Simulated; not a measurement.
# Th3N4, r2SCAN: a self-consistent calculation at fixed positions

Program: an electronic-structure code (development build), plane waves with its own PAW datasets. The cell is a known structure type with other elements put in, at an estimated volume, with no exact symmetry. It was generated, and needn't be a real material.

## Input

Lengths are in Å, energies in eV and positions fractional. Keys for the starting density, mixing and convergence are left out.

```yaml
crystal:
  lattice:
    - [0.83609545, -1.77667386, -3.34727411]
    - [0.03269138, 2.02052238, -3.38241636]
    - [8.99748901, 1.8547125, 3.30136756]
  atoms:
    - { symbol: Th, position: [0.23962, 0.201884, 0.667588] }
    - { symbol: Th, position: [0.782577, 0.806717, 0.333496] }
    - { symbol: "N", position: [0.127933, 0.159284, 0.412598] }
    - { symbol: "N", position: [0.86084, 0.866441, 0.589354] }
    - { symbol: Th, position: [0.008113, 0.982209, 0.997495] }
    - { symbol: "N", position: [0.389929, 0.393359, 0.171775] }
    - { symbol: "N", position: [0.601589, 0.63143, 0.827653] }
kpoints:
  mp_grid: { grid: [5, 5, 2], shift: [0.5, 0.5, 0.0] }
magnetization:
  spin_polarized: false
scf:
  occupations: { method: fermi_dirac }
  lower_state_search: "off"
hamiltonian:
  pseudopotentials: { kind: paw }
  xc: r2scan
basis:
  ecutwfc: 500
```

## Result

- Free energy: -41283.7130 eV per cell, -5897.6733 eV per atom (its zero depends on the PAW datasets)
- Energy extrapolated to zero smearing: -41283.6777 eV per cell
- Valence electrons: 56
- k-points at the start of the run: 26
- Spin: not polarised

Electrons near each atom are the smooth valence density's integral over a sphere (radii in Å: Th 1.40, N 1.02). The spheres may overlap, only waves up to 11 Å⁻¹ are summed, and the values aren't ionic charges.

| Atom | Electrons |
|---|---|
| Th 1 | 8.67 |
| Th 2 | 8.65 |
| N 3 | 4.95 |
| N 4 | 4.96 |
| Th 5 | 8.38 |
| N 6 | 4.69 |
| N 7 | 4.70 |

Long-wave Fourier components of the smooth valence density, as its integral over the cell times exp(-iG·r), in electrons:

| h k l | d, Å | Re | Im |
|---|---|---|---|
| 0 0 1 | 9.543 | -3.82 | 0.26 |
| 0 0 2 | 4.772 | -1.14 | 0.21 |
| 0 1 0 | 3.374 | 6.90 | 0.50 |
| 1 1 -1 | 3.361 | 4.37 | 0.29 |
| 1 0 0 | 3.326 | 5.02 | -0.30 |
| 1 1 0 | 3.318 | -4.03 | 1.09 |
| 0 1 -1 | 3.298 | -3.41 | 0.56 |
| 1 0 -1 | 3.245 | -3.98 | 0.24 |
| 0 0 3 | 3.181 | 6.40 | 0.06 |
| 0 1 1 | 3.076 | -4.31 | 1.48 |
| 1 0 1 | 3.046 | -3.27 | -1.01 |
| 1 1 -2 | 3.041 | -2.91 | 0.10 |
| 1 1 1 | 2.948 | 13.9 | -0.55 |
| 0 1 -2 | 2.911 | 11.9 | -0.15 |

This state isn't known to be the ground state.
